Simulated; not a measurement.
# Tl3Pt3, a composed functional: a self-consistent calculation at fixed positions

Program: an electronic-structure code (development build), plane waves with its own PAW datasets. The cell matches entry 1523143 of the Crystallography Open Database, at 0.991 times its volume per atom.

## Input

Lengths are in Å, energies in eV and positions fractional. Keys for the starting density, mixing and convergence are left out.

```yaml
crystal:
  lattice:
    - [2.794174, 4.839648, 0.0]
    - [-2.794174, 4.839648, 0.0]
    - [0.0, 0.0, 4.625217]
  atoms:
    - { symbol: Tl, position: [0.5, 0.5, 0.0] }
    - { symbol: Tl, position: [0.5, 0.0, 0.0] }
    - { symbol: Tl, position: [0.0, 0.5, 0.0] }
    - { symbol: Pt, position: [0.0, 0.0, 0.0] }
    - { symbol: Pt, position: [0.3333, 0.3334, 0.5] }
    - { symbol: Pt, position: [0.6666, 0.6667, 0.5] }
kpoints:
  mp_grid: { grid: [4, 4, 4], shift: [0.0, 0.0, 0.0] }
magnetization:
  spin_polarized: false
scf:
  occupations: { method: cold, width: 0.0126 }
  lower_state_search: "off"
hamiltonian:
  pseudopotentials: { kind: paw }
  xc: { exchange: { rpbe: 0.4, pbe: 0.6 }, correlation: lyp }
basis:
  ecutwfc: 420
```

## Result

- Free energy: -71842.7742 eV per cell, -11973.7957 eV per atom (its zero depends on the PAW datasets)
- Energy extrapolated to zero smearing: -71842.7742 eV per cell
- Valence electrons: 93
- k-points at the start of the run: 21
- Spin: not polarised

Electrons near each atom are the smooth valence density's integral over a sphere (radii in Å: Tl 1.40, Pt 1.40). The spheres may overlap, only waves up to 11 Å⁻¹ are summed, and the values aren't ionic charges.

| Atom | Electrons |
|---|---|
| Tl 1 | 11.63 |
| Tl 2 | 11.63 |
| Tl 3 | 11.63 |
| Pt 4 | 16.98 |
| Pt 5 | 16.95 |
| Pt 6 | 16.95 |

Long-wave Fourier components of the smooth valence density, as its integral over the cell times exp(-iG·r), in electrons:

| h k l | d, Å | Re | Im |
|---|---|---|---|
| 0 1 0 | 4.840 | -9.79 | 0.00 |
| 1 0 0 | 4.840 | -9.79 | 0.00 |
| 1 1 0 | 4.840 | -9.78 | 0.00 |
| 0 0 1 | 4.625 | 14.4 | 0.00 |
| 0 1 1 | 3.344 | 16.2 | 0.00 |
| 0 1 -1 | 3.344 | 16.2 | 0.00 |
| 1 0 1 | 3.344 | 16.2 | 0.00 |
| 1 0 -1 | 3.344 | 16.2 | 0.00 |
| 1 1 1 | 3.344 | 16.2 | 0.00 |
| 1 1 -1 | 3.344 | 16.2 | 0.00 |
| 1 -1 0 | 2.794 | 24.1 | 0.01 |
| 1 2 0 | 2.794 | 24.1 | -0.01 |
| 2 1 0 | 2.794 | 24.1 | 0.01 |
| 0 2 0 | 2.420 | 15.8 | 0.01 |

This state isn't known to be the ground state.
